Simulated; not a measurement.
# CsP3Zn4, r2SCAN: a self-consistent calculation at fixed positions

Program: an electronic-structure code (development build), plane waves with its own PAW datasets. The cell is strained, with displaced atoms. It was generated, and needn't be a real material.

## Input

Lengths are in Å, energies in eV and positions fractional. Keys for the starting density, mixing and convergence are left out.

```yaml
crystal:
  lattice:
    - [3.941333, 0.000584, -0.011643]
    - [0.000584, 3.940934, 0.014506]
    - [-0.029448, 0.036689, 10.062988]
  atoms:
    - { symbol: Cs, position: [0.994564, 0.997759, 0.49944] }
    - { symbol: P, position: [0.495801, 0.478444, 0.285893] }
    - { symbol: P, position: [0.500697, 0.494755, 0.726893] }
    - { symbol: P, position: [0.018056, 0.987469, 0.997713] }
    - { symbol: Zn, position: [0.005141, 0.488534, 0.156009] }
    - { symbol: Zn, position: [0.510621, 0.003806, 0.154304] }
    - { symbol: Zn, position: [0.013738, 0.487915, 0.847102] }
    - { symbol: Zn, position: [0.496005, 0.995517, 0.848053] }
kpoints:
  mp_grid: { grid: [5, 5, 2], shift: [0.5, 0.5, 0.0] }
magnetization:
  spin_polarized: false
scf:
  occupations: { method: fermi_dirac }
  lower_state_search: "off"
hamiltonian:
  pseudopotentials: { kind: paw }
  xc: r2scan
basis:
  ecutwfc: 500
```

## Result

- Free energy: -21269.1579 eV per cell, -2658.6447 eV per atom (its zero depends on the PAW datasets)
- Energy extrapolated to zero smearing: -21269.1577 eV per cell
- Valence electrons: 72
- k-points at the start of the run: 26
- Spin: not polarised

Electrons near each atom are the smooth valence density's integral over a sphere (radii in Å: Cs 1.40, P 1.39, Zn 1.40). The spheres may overlap, only waves up to 11 Å⁻¹ are summed, and the values aren't ionic charges.

| Atom | Electrons |
|---|---|
| Cs 1 | 6.67 |
| P 2 | 4.70 |
| P 3 | 4.77 |
| P 4 | 4.85 |
| Zn 5 | 11.47 |
| Zn 6 | 11.48 |
| Zn 7 | 11.58 |
| Zn 8 | 11.58 |

Long-wave Fourier components of the smooth valence density, as its integral over the cell times exp(-iG·r), in electrons:

| h k l | d, Å | Re | Im |
|---|---|---|---|
| 0 0 1 | 10.063 | 21.1 | -0.12 |
| 0 0 2 | 5.031 | -12.0 | 0.93 |
| 1 0 0 | 3.941 | 1.52 | -0.97 |
| 0 1 0 | 3.941 | 1.63 | -1.58 |
| 0 1 1 | 3.679 | -1.10 | -0.54 |
| 1 0 -1 | 3.677 | -1.78 | -0.75 |
| 1 0 1 | 3.663 | 0.30 | -0.93 |
| 0 1 -1 | 3.660 | 0.19 | -0.48 |
| 0 0 3 | 3.354 | -33.6 | 0.68 |
| 0 1 2 | 3.114 | 8.81 | 0.73 |
| 1 0 -2 | 3.112 | 7.38 | 0.37 |
| 1 0 2 | 3.094 | 9.68 | -0.07 |
| 0 1 -2 | 3.091 | 9.26 | 1.19 |
| 1 1 0 | 2.787 | -25.2 | 0.43 |

This state isn't known to be the ground state.
